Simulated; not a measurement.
# In2B2O6, PBE: a self-consistent calculation at fixed positions

Program: an electronic-structure code (development build), plane waves with its own PAW datasets. The cell is a known structure type with other elements put in, at an estimated volume. It was generated, and needn't be a real material.

## Input

Lengths are in Å, energies in eV and positions fractional. Keys for the starting density, mixing and convergence are left out.

```yaml
crystal:
  lattice:
    - [4.849482, 0.0, 0.0]
    - [-2.424741, 4.199781, 0.0]
    - [-2.424741, 1.399927, 4.977536]
  atoms:
    - { symbol: In, position: [0.0, 0.0, 0.0] }
    - { symbol: In, position: [0.5, 0.5, 0.5] }
    - { symbol: B, position: [0.25, 0.75, 0.75] }
    - { symbol: B, position: [0.75, 0.25, 0.25] }
    - { symbol: O, position: [0.94064, 0.75, 0.75] }
    - { symbol: O, position: [0.25, 0.44064, 0.75] }
    - { symbol: O, position: [0.55936, 0.05936, 0.75] }
    - { symbol: O, position: [0.05936, 0.25, 0.25] }
    - { symbol: O, position: [0.75, 0.55936, 0.25] }
    - { symbol: O, position: [0.44064, 0.94064, 0.25] }
kpoints:
  mp_grid: { grid: [5, 5, 4], shift: [0.0, 0.0, 0.5] }
magnetization:
  spin_polarized: false
scf:
  occupations: { method: cold, width: 0.1929 }
  lower_state_search: "off"
hamiltonian:
  pseudopotentials: { kind: paw }
  xc: pbe
basis:
  ecutwfc: 420
```

## Result

- Free energy: -14915.3014 eV per cell, -1491.5301 eV per atom (its zero depends on the PAW datasets)
- Energy extrapolated to zero smearing: -14915.3014 eV per cell
- Valence electrons: 68
- k-points at the start of the run: 30
- Spin: not polarised

Electrons near each atom are the smooth valence density's integral over a sphere (radii in Å: In 1.40, B 1.15, O 0.95). The spheres may overlap, only waves up to 11 Å⁻¹ are summed, and the values aren't ionic charges.

| Atom | Electrons |
|---|---|
| In 1 | 11.92 |
| In 2 | 11.92 |
| B 3 | 3.96 |
| B 4 | 3.96 |
| O 5 | 5.83 |
| O 6 | 5.83 |
| O 7 | 5.83 |
| O 8 | 5.83 |
| O 9 | 5.83 |
| O 10 | 5.83 |

Long-wave Fourier components of the smooth valence density, as its integral over the cell times exp(-iG·r), in electrons:

| h k l | d, Å | Re | Im |
|---|---|---|---|
| 1 0 -1 | 3.660 | 11.7 | 0.00 |
| 1 -1 0 | 3.660 | 11.7 | 0.00 |
| 0 1 1 | 3.660 | 11.7 | 0.00 |
| 0 1 -1 | 2.790 | 18.4 | 0.00 |
| 1 0 1 | 2.790 | 18.4 | 0.00 |
| 1 -1 -2 | 2.790 | 18.4 | 0.00 |
| 0 0 2 | 2.489 | -12.4 | 0.00 |
| 2 -1 -1 | 2.425 | 2.57 | 0.00 |
| 1 1 0 | 2.425 | 2.57 | 0.00 |
| 1 -2 -1 | 2.425 | 2.57 | 0.00 |
| 2 -1 0 | 2.180 | 17.3 | 0.00 |
| 1 -2 0 | 2.180 | -17.3 | 0.00 |
| 2 -1 -2 | 2.180 | -17.3 | 0.00 |
| 1 1 1 | 2.180 | -17.3 | 0.00 |

This state isn't known to be the ground state.
